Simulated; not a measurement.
# B2Te2, RPBE: a self-consistent calculation at fixed positions

Program: an electronic-structure code (development build), plane waves with its own PAW datasets. The cell is a known structure type with other elements put in, then strained and with its atoms displaced. It was generated, and needn't be a real material.

## Input

Lengths are in Å, energies in eV and positions fractional. Keys for the starting density, mixing and convergence are left out.

```yaml
crystal:
  lattice:
    - [2.05456, 3.537645, 0.014871]
    - [-2.045561, 3.53245, 0.002114]
    - [0.020688, 0.015903, 6.631648]
  atoms:
    - { symbol: B, position: [0.309055, 0.346715, 0.022639] }
    - { symbol: B, position: [0.634703, 0.700226, 0.461092] }
    - { symbol: Te, position: [0.304143, 0.297794, 0.399578] }
    - { symbol: Te, position: [0.661772, 0.666305, 0.886059] }
kpoints:
  mp_grid: { grid: [5, 5, 3], shift: [0.0, 0.0, 0.0] }
magnetization:
  spin_polarized: false
scf:
  occupations: { method: gaussian, width: 0.0129 }
  lower_state_search: "off"
hamiltonian:
  pseudopotentials: { kind: paw }
  xc: rpbe
basis:
  ecutwfc: 420
```

## Result

- Free energy: -14287.1640 eV per cell, -3571.7910 eV per atom (its zero depends on the PAW datasets)
- Energy extrapolated to zero smearing: -14287.1638 eV per cell
- Valence electrons: 38
- k-points at the start of the run: 38
- Spin: not polarised

Electrons near each atom are the smooth valence density's integral over a sphere (radii in Å: B 1.15, Te 1.40). The spheres may overlap, only waves up to 11 Å⁻¹ are summed, and the values aren't ionic charges.

| Atom | Electrons |
|---|---|
| B 1 | 2.32 |
| B 2 | 2.48 |
| Te 3 | 14.12 |
| Te 4 | 13.97 |

Long-wave Fourier components of the smooth valence density, as its integral over the cell times exp(-iG·r), in electrons:

| h k l | d, Å | Re | Im |
|---|---|---|---|
| 0 0 1 | 6.631 | -0.69 | -0.04 |
| 1 0 0 | 3.551 | -10.9 | -1.25 |
| 0 1 0 | 3.543 | -9.96 | -0.70 |
| 1 1 0 | 3.535 | -15.2 | -3.11 |
| 0 0 2 | 3.316 | 7.27 | 19.9 |
| 1 0 1 | 3.140 | -11.6 | 10.1 |
| 0 1 -1 | 3.129 | 9.07 | 12.6 |
| 1 1 1 | 3.126 | 11.6 | -6.93 |
| 0 1 1 | 3.121 | -12.5 | 10.0 |
| 1 0 -1 | 3.120 | 9.90 | 12.4 |
| 1 1 -1 | 3.113 | -6.11 | -10.6 |
| 1 0 2 | 2.433 | -2.15 | -8.06 |
| 0 1 -2 | 2.425 | -1.73 | 4.66 |
| 1 1 2 | 2.424 | -0.29 | -8.93 |

This state isn't known to be the ground state.
